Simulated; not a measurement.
# Ba2HgBi2F2, PBE: a self-consistent calculation at fixed positions

Program: an electronic-structure code (development build), plane waves with its own PAW datasets. The cell is a crystal's, with a point defect. It was generated, and needn't be a real material.

## Input

Lengths are in Å, energies in eV and positions fractional. Keys for the starting density, mixing and convergence are left out.

```yaml
crystal:
  lattice:
    - [4.658933, -0.06136, -0.062571]
    - [-0.06136, 4.698013, -0.081457]
    - [-0.13309, -0.17326, 10.064383]
  atoms:
    - { symbol: Ba, position: [0.2357, 0.244996, 0.356384] }
    - { symbol: Ba, position: [0.679039, 0.770089, 0.63877] }
    - { symbol: Hg, position: [0.298512, 0.726611, 0.99398] }
    - { symbol: Bi, position: [0.328712, 0.258569, 0.817081] }
    - { symbol: Bi, position: [0.761586, 0.663065, 0.17552] }
    - { symbol: F, position: [0.310918, 0.743013, 0.51641] }
    - { symbol: F, position: [0.740337, 0.239239, 0.510112] }
kpoints:
  mp_grid: { grid: [4, 4, 2], shift: [0.0, 0.5, 0.5] }
magnetization:
  spin_polarized: false
scf:
  occupations: { method: cold, width: 0.024 }
hamiltonian:
  pseudopotentials: { kind: paw }
  xc: pbe
basis:
  ecutwfc: 420
```

## Result

- Free energy: -52127.8036 eV per cell, -7446.8291 eV per atom (its zero depends on the PAW datasets)
- Energy extrapolated to zero smearing: -52127.8038 eV per cell
- Valence electrons: 84
- k-points at the start of the run: 16
- Spin: not polarised

Electrons near each atom are the smooth valence density's integral over a sphere (radii in Å: Ba 1.40, Hg 1.40, Bi 1.40, F 0.96). The spheres may overlap, only waves up to 11 Å⁻¹ are summed, and the values aren't ionic charges.

| Atom | Electrons |
|---|---|
| Ba 1 | 7.32 |
| Ba 2 | 7.54 |
| Hg 3 | 18.57 |
| Bi 4 | 12.86 |
| Bi 5 | 12.85 |
| F 6 | 6.76 |
| F 7 | 6.68 |

Long-wave Fourier components of the smooth valence density, as its integral over the cell times exp(-iG·r), in electrons:

| h k l | d, Å | Re | Im |
|---|---|---|---|
| 0 0 1 | 10.057 | 6.33 | 2.03 |
| 0 0 2 | 5.029 | 12.1 | -1.70 |
| 0 1 0 | 4.695 | -7.72 | 14.4 |
| 1 0 0 | 4.656 | -14.2 | -14.0 |
| 0 1 -1 | 4.312 | -14.2 | 10.4 |
| 1 0 -1 | 4.270 | -13.0 | -6.29 |
| 0 1 1 | 4.198 | 2.81 | 19.7 |
| 1 0 1 | 4.182 | 8.18 | -22.0 |
| 0 1 -2 | 3.493 | -19.9 | 12.5 |
| 1 0 -2 | 3.464 | -25.9 | -11.2 |
| 0 1 2 | 3.373 | 21.4 | 17.8 |
| 1 0 2 | 3.371 | 17.3 | -13.5 |
| 0 0 3 | 3.352 | -7.46 | 3.58 |
| 1 -1 0 | 3.351 | -0.69 | 2.00 |

This state isn't known to be the ground state.
